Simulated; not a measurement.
# Na2Au4, HSE06: a self-consistent calculation at fixed positions

Program: an electronic-structure code (development build), plane waves with its own PAW datasets. The cell is strained, with displaced atoms. It was generated, and needn't be a real material.

## Input

Lengths are in Å, energies in eV and positions fractional. Keys for the starting density, mixing and convergence are left out.

```yaml
crystal:
  lattice:
    - [0.041755, 3.697198, 3.89896]
    - [4.008802, -0.08625, 4.026964]
    - [3.885887, 3.702287, 0.036665]
  atoms:
    - { symbol: Na, position: [0.982736, 0.994583, 0.994876] }
    - { symbol: Na, position: [0.268274, 0.2374, 0.237557] }
    - { symbol: Au, position: [0.630094, 0.633942, 0.627413] }
    - { symbol: Au, position: [0.132917, 0.617057, 0.624727] }
    - { symbol: Au, position: [0.627626, 0.628309, 0.113297] }
    - { symbol: Au, position: [0.625078, 0.091872, 0.63045] }
kpoints:
  mp_grid: { grid: [2, 2, 2], shift: [0, 0, 0] }
magnetization:
  spin_polarized: false
scf:
  occupations: { method: fermi_dirac }
hamiltonian:
  pseudopotentials: { kind: paw }
  xc: hse06
basis:
  ecutwfc: 420
```

## Result

The hybrid ran on the mesh above. Its free energy and density were then corrected to a 4×4×4 mesh, by adding the change that a PBE run showed between the two meshes.

- Free energy: -55583.4182 eV per cell, -9263.9030 eV per atom (its zero depends on the PAW datasets)
- Valence electrons: 94
- k-points at the start of the run: 8
- Spin: not polarised

Electrons near each atom are the smooth valence density's integral over a sphere (radii in Å: Na 1.40, Au 1.40). The spheres may overlap, only waves up to 11 Å⁻¹ are summed, and the values aren't ionic charges.

| Atom | Electrons |
|---|---|
| Na 1 | 8.32 |
| Na 2 | 8.31 |
| Au 3 | 18.04 |
| Au 4 | 18.01 |
| Au 5 | 18.03 |
| Au 6 | 18.00 |

Long-wave Fourier components of the smooth valence density, as its integral over the cell times exp(-iG·r), in electrons:

| h k l | d, Å | Re | Im |
|---|---|---|---|
| 0 1 0 | 4.594 | -11.1 | 17.0 |
| 1 1 1 | 4.457 | -10.8 | -15.7 |
| 0 0 1 | 4.409 | -11.9 | 15.3 |
| 1 0 0 | 4.401 | -14.6 | 14.6 |
| 1 1 0 | 3.941 | -4.80 | 1.09 |
| 0 1 1 | 3.923 | -3.40 | -0.82 |
| 1 0 1 | 3.741 | -1.29 | 1.26 |
| 1 2 1 | 2.840 | 13.7 | 0.50 |
| 0 1 -1 | 2.745 | 13.1 | -1.46 |
| 1 -1 0 | 2.736 | 12.9 | 2.82 |
| 1 0 -1 | 2.725 | 12.6 | 0.95 |
| 2 1 1 | 2.683 | 12.3 | 5.26 |
| 1 1 2 | 2.680 | 12.5 | 3.65 |
| 1 2 0 | 2.412 | 17.2 | 20.6 |

This state isn't known to be the ground state.
